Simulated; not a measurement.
# Na2O2Pt, PBE: a self-consistent calculation at fixed positions

Program: an electronic-structure code (development build), plane waves with its own PAW datasets. The cell matches entry 1539405 of the Crystallography Open Database, at 1.048 times its volume per atom.

## Input

Lengths are in Å, energies in eV and positions fractional. Keys for the starting density, mixing and convergence are left out.

```yaml
crystal:
  lattice:
    - [0.0, 3.1679, 0.0]
    - [4.656885, 0.0, 0.0]
    - [2.328442, 1.58395, -4.869162]
  atoms:
    - { symbol: Na, position: [0.32, 0.32, 0.36] }
    - { symbol: Na, position: [0.68, 0.68, 0.64] }
    - { symbol: O, position: [0.36, 0.86, 0.28] }
    - { symbol: O, position: [0.64, 0.14, 0.72] }
    - { symbol: Pt, position: [0.0, 0.0, 0.0] }
kpoints:
  mp_grid: { grid: [6, 4, 4], shift: [0.5, 0.0, 0.5] }
magnetization:
  spin_polarized: false
scf:
  occupations: { method: fermi_dirac, width: 0.014 }
  lower_state_search: "off"
hamiltonian:
  pseudopotentials: { kind: paw }
  xc: pbe
basis:
  ecutwfc: 420
```

## Result

- Free energy: -16631.2064 eV per cell, -3326.2413 eV per atom (its zero depends on the PAW datasets)
- Energy extrapolated to zero smearing: -16631.2064 eV per cell
- Valence electrons: 48
- k-points at the start of the run: 30
- Spin: not polarised

Electrons near each atom are the smooth valence density's integral over a sphere (radii in Å: Na 1.40, O 0.95, Pt 1.40). The spheres may overlap, only waves up to 11 Å⁻¹ are summed, and the values aren't ionic charges.

| Atom | Electrons |
|---|---|
| Na 1 | 8.41 |
| Na 2 | 8.41 |
| O 3 | 5.64 |
| O 4 | 5.64 |
| Pt 5 | 17.08 |

Long-wave Fourier components of the smooth valence density, as its integral over the cell times exp(-iG·r), in electrons:

| h k l | d, Å | Re | Im |
|---|---|---|---|
| 0 0 1 | 4.869 | 2.63 | 0.00 |
| 0 1 0 | 4.201 | 14.0 | 0.00 |
| 0 1 1 | 4.201 | 14.0 | 0.00 |
| 1 0 0 | 3.013 | -0.47 | 0.00 |
| 1 0 1 | 3.013 | -0.47 | 0.00 |
| 0 1 2 | 2.663 | 14.6 | 0.00 |
| 0 1 -1 | 2.663 | 14.6 | 0.00 |
| 1 1 1 | 2.619 | 13.9 | 0.00 |
| 1 -1 0 | 2.619 | 13.9 | 0.00 |
| 0 0 2 | 2.435 | -0.55 | 0.00 |
| 0 2 1 | 2.328 | 26.6 | 0.00 |
| 1 1 0 | 2.307 | 1.98 | 0.00 |
| 1 1 2 | 2.307 | 1.98 | 0.00 |
| 1 -1 1 | 2.307 | 1.98 | 0.00 |

This state isn't known to be the ground state.
